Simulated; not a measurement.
# Ca2In4S8Se, a composed functional: a self-consistent calculation at fixed positions

Program: an electronic-structure code (development build), plane waves with its own PAW datasets. The cell is a crystal's, with a point defect. It was generated, and needn't be a real material.

## Input

Lengths are in Å, energies in eV and positions fractional. Keys for the starting density, mixing and convergence are left out.

```yaml
crystal:
  lattice:
    - [-0.02516, 5.554938, 5.459122]
    - [5.552508, -0.051198, 5.485159]
    - [5.485403, 5.51387, 0.015908]
  atoms:
    - { symbol: Ca, position: [0.019915, 0.980941, 0.999414] }
    - { symbol: Ca, position: [0.285283, 0.237367, 0.226923] }
    - { symbol: In, position: [0.633864, 0.643971, 0.618898] }
    - { symbol: In, position: [0.104949, 0.660562, 0.626159] }
    - { symbol: In, position: [0.625977, 0.625766, 0.117074] }
    - { symbol: In, position: [0.61567, 0.149889, 0.614324] }
    - { symbol: S, position: [0.375006, 0.393808, 0.392256] }
    - { symbol: S, position: [0.436054, 0.863819, 0.842252] }
    - { symbol: S, position: [0.368178, 0.401197, 0.836466] }
    - { symbol: S, position: [0.865786, 0.448905, 0.868078] }
    - { symbol: S, position: [0.82915, 0.36628, 0.384266] }
    - { symbol: S, position: [0.860699, 0.838771, 0.860005] }
    - { symbol: S, position: [0.370396, 0.821059, 0.400113] }
    - { symbol: S, position: [0.893834, 0.852098, 0.436151] }
    - { symbol: Se, position: [0.843191, 0.280627, 0.196338] }
kpoints:
  mp_grid: { grid: [3, 3, 3], shift: [0.5, 0.5, 0.0] }
magnetization:
  spin_polarized: false
scf:
  occupations: { method: fermi_dirac, width: 0.1397 }
  lower_state_search: "off"
hamiltonian:
  pseudopotentials: { kind: paw }
  xc: { exchange: r2scan, correlation: pbesol }
basis:
  ecutwfc: 500
```

## Result

- Free energy: -38891.8631 eV per cell, -2592.7909 eV per atom (its zero depends on the PAW datasets)
- Energy extrapolated to zero smearing: -38891.8103 eV per cell
- Valence electrons: 136
- k-points at the start of the run: 14
- Spin: not polarised

Electrons near each atom are the smooth valence density's integral over a sphere (radii in Å: Ca 1.40, In 1.40, S 1.32, Se 1.40). The spheres may overlap, only waves up to 11 Å⁻¹ are summed, and the values aren't ionic charges.

| Atom | Electrons |
|---|---|
| Ca 1 | 8.41 |
| Ca 2 | 8.52 |
| In 3 | 11.43 |
| In 4 | 11.85 |
| In 5 | 11.71 |
| In 6 | 11.50 |
| S 7 | 5.45 |
| S 8 | 5.52 |
| S 9 | 5.46 |
| S 10 | 5.74 |
| S 11 | 6.24 |
| S 12 | 5.60 |
| S 13 | 5.50 |
| S 14 | 5.63 |
| Se 15 | 16.31 |

Long-wave Fourier components of the smooth valence density, as its integral over the cell times exp(-iG·r), in electrons:

| h k l | d, Å | Re | Im |
|---|---|---|---|
| 0 1 0 | 6.427 | -13.1 | 0.92 |
| 1 0 0 | 6.386 | -2.60 | 21.8 |
| 1 1 1 | 6.349 | -20.6 | -28.2 |
| 0 0 1 | 6.324 | -6.27 | -1.68 |
| 1 0 1 | 5.559 | 11.9 | -3.04 |
| 0 1 1 | 5.531 | -20.2 | -2.64 |
| 1 1 0 | 5.464 | 9.63 | -7.68 |
| 1 -1 0 | 3.954 | 3.43 | -3.67 |
| 1 2 1 | 3.902 | 5.52 | 9.96 |
| 0 1 -1 | 3.900 | 25.9 | -6.79 |
| 2 1 1 | 3.894 | 20.7 | -13.4 |
| 1 1 2 | 3.889 | 2.13 | 2.51 |
| 1 0 -1 | 3.872 | 6.55 | 6.75 |
| 1 -1 1 | 3.365 | 19.5 | -2.51 |

This state isn't known to be the ground state.
